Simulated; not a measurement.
# Pb2Tl4Zr2S8, a composed functional: a self-consistent calculation at fixed positions

Program: an electronic-structure code (development build), plane waves with its own PAW datasets. The cell matches entry 4337049 of the Crystallography Open Database, at 0.983 times its volume per atom.

## Input

Lengths are in Å, energies in eV and positions fractional. Keys for the starting density, mixing and convergence are left out.

```yaml
crystal:
  lattice:
    - [0.0, 8.167271, 0.0]
    - [7.683539, -4.083636, 0.0]
    - [2.195807, 0.0, -6.343605]
  atoms:
    - { symbol: Pb, position: [0.62385, 0.0, 0.75] }
    - { symbol: Pb, position: [0.37615, 0.0, 0.25] }
    - { symbol: Tl, position: [0.62381, 0.4984, 0.76771] }
    - { symbol: Tl, position: [0.12541, 0.5016, 0.73229] }
    - { symbol: Tl, position: [0.37619, 0.5016, 0.23229] }
    - { symbol: Tl, position: [0.87459, 0.4984, 0.26771] }
    - { symbol: Zr, position: [0.1226, 0.0, 0.75] }
    - { symbol: Zr, position: [0.8774, 0.0, 0.25] }
    - { symbol: S, position: [0.2008, 0.1932, 0.9984] }
    - { symbol: S, position: [0.0076, 0.8068, 0.5016] }
    - { symbol: S, position: [0.7992, 0.8068, 0.0016] }
    - { symbol: S, position: [0.9924, 0.1932, 0.4984] }
    - { symbol: S, position: [0.4457, 0.2132, 0.5359] }
    - { symbol: S, position: [0.2325, 0.7868, 0.9641] }
    - { symbol: S, position: [0.5543, 0.7868, 0.4641] }
    - { symbol: S, position: [0.7675, 0.2132, 0.0359] }
kpoints:
  mp_grid: { grid: [3, 3, 3], shift: [0.0, 0.5, 0.0] }
magnetization:
  spin_polarized: false
scf:
  occupations: { method: cold, width: 0.0244 }
  lower_state_search: "off"
hamiltonian:
  pseudopotentials: { kind: paw }
  xc: { exchange: r2scan, correlation: pbe }
basis:
  ecutwfc: 500
```

## Result

- Free energy: -85318.7529 eV per cell, -5332.4221 eV per atom (its zero depends on the PAW datasets)
- Energy extrapolated to zero smearing: -85318.7529 eV per cell
- Valence electrons: 152
- k-points at the start of the run: 10
- Spin: not polarised

Electrons near each atom are the smooth valence density's integral over a sphere (radii in Å: Pb 1.40, Tl 1.40, Zr 1.40, S 1.32). The spheres may overlap, only waves up to 11 Å⁻¹ are summed, and the values aren't ionic charges.

| Atom | Electrons |
|---|---|
| Pb 1 | 11.85 |
| Pb 2 | 11.85 |
| Tl 3 | 11.16 |
| Tl 4 | 11.16 |
| Tl 5 | 11.16 |
| Tl 6 | 11.16 |
| Zr 7 | 9.92 |
| Zr 8 | 9.92 |
| S 9 | 5.43 |
| S 10 | 5.43 |
| S 11 | 5.43 |
| S 12 | 5.43 |
| S 13 | 5.38 |
| S 14 | 5.38 |
| S 15 | 5.38 |
| S 16 | 5.38 |

Long-wave Fourier components of the smooth valence density, as its integral over the cell times exp(-iG·r), in electrons:

| h k l | d, Å | Re | Im |
|---|---|---|---|
| 0 1 0 | 7.261 | 11.7 | 0.00 |
| 1 -1 0 | 7.119 | 2.11 | 0.00 |
| 1 0 0 | 7.119 | 2.11 | 0.00 |
| 1 0 1 | 5.165 | 0.12 | 0.00 |
| 1 -1 -1 | 5.165 | -0.12 | 0.00 |
| 1 0 -1 | 4.399 | -0.21 | 0.00 |
| 1 -1 1 | 4.399 | 0.21 | 0.00 |
| 1 1 0 | 4.164 | -1.68 | 0.00 |
| 1 -2 0 | 4.164 | -1.68 | 0.00 |
| 2 -1 0 | 4.084 | -2.30 | 0.00 |
| 1 1 1 | 4.042 | 1.01 | 0.00 |
| 1 -2 -1 | 4.042 | -1.01 | 0.00 |
| 0 2 0 | 3.630 | 41.4 | 0.00 |
| 2 -2 0 | 3.559 | 0.65 | 0.00 |

This state isn't known to be the ground state.
